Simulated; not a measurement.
# Tl2CdGaS4, PBE: a self-consistent calculation at fixed positions

Program: an electronic-structure code (development build), plane waves with its own PAW datasets. The cell is a known structure type with other elements put in, at an estimated volume. It was generated, and needn't be a real material.

## Input

Lengths are in Å, energies in eV and positions fractional. Keys for the starting density, mixing and convergence are left out.

```yaml
crystal:
  lattice:
    - [-3.88388, 3.88388, 3.279232]
    - [3.88388, -3.88388, 3.279232]
    - [3.88388, 3.88388, -3.279232]
  atoms:
    - { symbol: Tl, position: [0.5, 0.0, 0.5] }
    - { symbol: Tl, position: [0.0, 0.5, 0.5] }
    - { symbol: Cd, position: [0.5, 0.5, 0.0] }
    - { symbol: Ga, position: [0.0, 0.0, 0.0] }
    - { symbol: S, position: [0.94972, 0.94972, 0.34988] }
    - { symbol: S, position: [0.05028, 0.40016, 0.0] }
    - { symbol: S, position: [0.59984, 0.59984, 0.65012] }
    - { symbol: S, position: [0.40016, 0.05028, 0.0] }
kpoints:
  mp_grid: { grid: [4, 4, 4], shift: [0.0, 0.0, 0.0] }
magnetization:
  spin_polarized: false
scf:
  occupations: { method: gaussian, width: 0.0397 }
  lower_state_search: "off"
hamiltonian:
  pseudopotentials: { kind: paw }
  xc: pbe
basis:
  ecutwfc: 420
```

## Result

- Free energy: -38537.1200 eV per cell, -4817.1400 eV per atom (its zero depends on the PAW datasets)
- Energy extrapolated to zero smearing: -38537.1156 eV per cell
- Valence electrons: 83
- k-points at the start of the run: 13
- Spin: not polarised

Electrons near each atom are the smooth valence density's integral over a sphere (radii in Å: Tl 1.40, Cd 1.40, Ga 1.40, S 1.32). The spheres may overlap, only waves up to 11 Å⁻¹ are summed, and the values aren't ionic charges.

| Atom | Electrons |
|---|---|
| Tl 1 | 11.11 |
| Tl 2 | 11.11 |
| Cd 3 | 18.66 |
| Ga 4 | 11.97 |
| S 5 | 5.19 |
| S 6 | 5.19 |
| S 7 | 5.19 |
| S 8 | 5.19 |

Long-wave Fourier components of the smooth valence density, as its integral over the cell times exp(-iG·r), in electrons:

| h k l | d, Å | Re | Im |
|---|---|---|---|
| 0 0 1 | 5.493 | 11.8 | 0.00 |
| 1 -1 0 | 5.493 | 11.8 | 0.00 |
| 1 0 0 | 5.011 | -4.66 | 0.00 |
| 1 0 -1 | 5.011 | -4.66 | 0.00 |
| 0 1 0 | 5.011 | -4.66 | 0.00 |
| 0 1 -1 | 5.011 | -4.66 | 0.00 |
| 1 -1 1 | 3.884 | 34.2 | 0.00 |
| 1 -1 -1 | 3.884 | 34.2 | 0.00 |
| 1 1 -1 | 3.279 | 27.1 | 0.00 |
| 0 1 1 | 3.070 | -4.99 | -7.81 |
| 0 1 -2 | 3.070 | -4.99 | -7.81 |
| 1 0 1 | 3.070 | -4.99 | -7.81 |
| 1 0 -2 | 3.070 | -4.99 | -7.81 |
| 2 -1 0 | 3.070 | -4.99 | 7.81 |

This state isn't known to be the ground state.
